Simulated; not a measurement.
# Si4Re2, r2SCAN with spin-orbit coupling: a self-consistent calculation at fixed positions

Program: an electronic-structure code (development build), plane waves with its own PAW datasets. The cell is strained, with displaced atoms. It was generated, and needn't be a real material.

## Input

Lengths are in Å, energies in eV and positions fractional. Keys for the starting density, mixing and convergence are left out.

```yaml
crystal:
  lattice:
    - [1.585084, 1.576319, 3.902834]
    - [6.357352, 0.100708, -0.048176]
    - [1.644203, 1.614268, -3.942463]
  atoms:
    - { symbol: Si, position: [0.36208, 0.98025, 0.710174] }
    - { symbol: Si, position: [0.246318, 0.535262, 0.567353] }
    - { symbol: Si, position: [0.728287, 0.958657, 0.364537] }
    - { symbol: Si, position: [0.603914, 0.507424, 0.317699] }
    - { symbol: Re, position: [0.979775, 0.991553, 0.983412], spin: 2, spin_axis: [0.36006, 0.35351, -0.86336] }
    - { symbol: Re, position: [0.979027, 0.480461, 0.002686], spin: 2, spin_axis: [0.36006, 0.35351, -0.86336] }
kpoints:
  mp_grid: { grid: [6, 4, 6], shift: [0.0, 0.5, 0.5] }
magnetization:
  noncollinear: true
  spin_orbit: true
scf:
  occupations: { method: fermi_dirac }
hamiltonian:
  pseudopotentials: { kind: paw_fr }
  xc: r2scan
basis:
  ecutwfc: 500
```

## Result

- Free energy: -24267.7118 eV per cell, -4044.6186 eV per atom (its zero depends on the PAW datasets)
- Energy extrapolated to zero smearing: -24267.6662 eV per cell
- Valence electrons: 46
- k-points at the start of the run: 144
- Spin: spinor wavefunctions, with every site's spin moment under 0.01 μB

Electrons near each atom are the smooth valence density's integral over a sphere (radii in Å: Si 1.40, Re 1.40). The spheres may overlap, only waves up to 11 Å⁻¹ are summed, and the values aren't ionic charges.

| Atom | Electrons |
|---|---|
| Si 1 | 3.98 |
| Si 2 | 4.16 |
| Si 3 | 3.95 |
| Si 4 | 4.03 |
| Re 5 | 14.16 |
| Re 6 | 13.98 |

Long-wave Fourier components of the smooth valence density, as the integral over the cell of the density times exp(-iG·r), in electrons:

| h k l | d, Å | Re | Im |
|---|---|---|---|
| 0 1 0 | 4.396 | 0.03 | 0.66 |
| 0 1 1 | 3.959 | 0.79 | 1.17 |
| 1 0 -1 | 3.922 | 17.2 | 1.79 |
| 1 1 0 | 3.899 | 0.23 | 0.05 |
| 0 2 1 | 2.960 | 14.1 | 3.39 |
| 1 -1 -1 | 2.932 | -0.53 | 0.05 |
| 1 2 0 | 2.930 | 13.1 | 4.54 |
| 0 0 1 | 2.924 | 13.9 | 0.38 |
| 1 1 -1 | 2.921 | -0.39 | -1.71 |
| 1 0 0 | 2.905 | 14.4 | 1.90 |
| 1 -1 -2 | 2.283 | 0.00 | -1.05 |
| 1 2 1 | 2.269 | 11.7 | 4.12 |
| 2 1 -1 | 2.249 | 0.39 | -1.37 |
| 0 2 0 | 2.198 | 11.2 | 1.91 |

This state isn't known to be the ground state.
